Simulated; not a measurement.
# AsSi, a composed functional: a self-consistent calculation at fixed positions

Program: an electronic-structure code (development build), plane waves with its own PAW datasets. The cell is a known structure type with other elements put in, then strained and with its atoms displaced. It was generated, and needn't be a real material.

## Input

Lengths are in Å, energies in eV and positions fractional. Keys for the starting density, mixing and convergence are left out.

```yaml
crystal:
  lattice:
    - [0.011552, 2.654502, 2.664552]
    - [2.65182, 0.011462, 2.664641]
    - [2.657127, 2.659898, 0.006155]
  atoms:
    - { symbol: As, position: [0.174693, 0.168565, 0.3091] }
    - { symbol: Si, position: [0.109522, 0.927466, 0.010127] }
kpoints:
  mp_grid: { grid: [4, 4, 4], shift: [0, 0, 0] }
magnetization:
  spin_polarized: false
scf:
  occupations: { method: gaussian, width: 0.0168 }
hamiltonian:
  pseudopotentials: { kind: paw }
  xc:
    exchange: hjs_pbesol
    correlation: pbesol
    exx: { coeff: 0.216, omega: 0.23 }
basis:
  ecutwfc: 420
```

## Result

The hybrid ran on the mesh above. Its free energy and density were then corrected to a 6×6×6 mesh, by adding the change that a PBEsol run showed between the two meshes.

- Free energy: -5447.3538 eV per cell, -2723.6769 eV per atom (its zero depends on the PAW datasets)
- Valence electrons: 19
- k-points at the start of the run: 36
- Spin: not polarised

Electrons near each atom are the smooth valence density's integral over a sphere (radii in Å: As 1.40, Si 1.40). The spheres may overlap, only waves up to 11 Å⁻¹ are summed, and the values aren't ionic charges.

| Atom | Electrons |
|---|---|
| As 1 | 14.72 |
| Si 2 | 4.07 |

Long-wave Fourier components of the smooth valence density, as its integral over the cell times exp(-iG·r), in electrons:

| h k l | d, Å | Re | Im |
|---|---|---|---|
| 1 1 1 | 3.076 | -4.88 | 7.97 |
| 0 0 1 | 3.066 | -2.58 | -9.65 |
| 0 1 0 | 3.058 | 6.03 | -8.43 |
| 1 0 0 | 3.058 | 5.47 | -9.73 |
| 1 1 0 | 2.662 | -4.44 | -7.90 |
| 1 0 1 | 2.651 | -8.71 | -1.45 |
| 0 1 1 | 2.649 | -8.51 | -1.09 |
| 2 1 1 | 1.881 | 3.12 | 5.95 |
| 1 1 2 | 1.880 | 6.28 | 1.63 |
| 1 2 1 | 1.880 | 2.76 | 5.96 |
| 0 1 -1 | 1.876 | 4.20 | 5.14 |
| 1 0 -1 | 1.875 | 4.44 | 4.99 |
| 1 -1 0 | 1.868 | 6.66 | -0.27 |
| 2 2 1 | 1.607 | 5.38 | 0.24 |

This state isn't known to be the ground state.
